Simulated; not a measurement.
# InPd, r2SCAN0: a self-consistent calculation at fixed positions

Program: an electronic-structure code (development build), plane waves with its own PAW datasets. The cell is a known structure type with other elements put in, at an estimated volume. It was generated, and needn't be a real material.

## Input

Lengths are in Å, energies in eV and positions fractional. Keys for the starting density, mixing and convergence are left out.

```yaml
crystal:
  lattice:
    - [3.25925204, 0.0, 0.0]
    - [0.0, 3.25925204, 0.0]
    - [0.0, 0.0, 3.25925204]
  atoms:
    - { symbol: In, position: [0.5, 0.5, 0.5] }
    - { symbol: Pd, position: [0.0, 0.0, 0.0] }
kpoints:
  mp_grid: { grid: [4, 4, 4], shift: [0, 0, 0] }
magnetization:
  spin_polarized: false
scf:
  occupations: { method: fermi_dirac, width: 0.0688 }
hamiltonian:
  pseudopotentials: { kind: paw }
  xc: r2scan0
basis:
  ecutwfc: 500
```

## Result

The hybrid ran on the mesh above. Its free energy and density were then corrected to a 6×6×6 mesh, by adding the change that an r2SCAN run showed between the two meshes.

- Free energy: -12597.6836 eV per cell, -6298.8418 eV per atom (its zero depends on the PAW datasets)
- Valence electrons: 31
- k-points at the start of the run: 10
- Spin: not polarised

Electrons near each atom are the smooth valence density's integral over a sphere (radii in Å: In 1.40, Pd 1.40). The spheres may overlap, only waves up to 11 Å⁻¹ are summed, and the values aren't ionic charges.

| Atom | Electrons |
|---|---|
| In 1 | 11.50 |
| Pd 2 | 17.45 |

Long-wave Fourier components of the smooth valence density, as its integral over the cell times exp(-iG·r), in electrons:

| h k l | d, Å | Re | Im |
|---|---|---|---|
| 0 0 1 | 3.259 | 4.40 | 0.00 |
| 0 1 0 | 3.259 | 4.40 | 0.00 |
| 1 0 0 | 3.259 | 4.40 | 0.00 |
| 0 1 1 | 2.305 | 14.7 | 0.00 |
| 0 1 -1 | 2.305 | 14.7 | 0.00 |
| 1 0 1 | 2.305 | 14.7 | 0.00 |
| 1 0 -1 | 2.305 | 14.7 | 0.00 |
| 1 1 0 | 2.305 | 14.7 | 0.00 |
| 1 -1 0 | 2.305 | 14.7 | 0.00 |
| 1 1 1 | 1.882 | 2.36 | 0.00 |
| 1 1 -1 | 1.882 | 2.36 | 0.00 |
| 1 -1 1 | 1.882 | 2.36 | 0.00 |
| 1 -1 -1 | 1.882 | 2.36 | 0.00 |
| 0 0 2 | 1.630 | 8.58 | 0.00 |

This state isn't known to be the ground state.
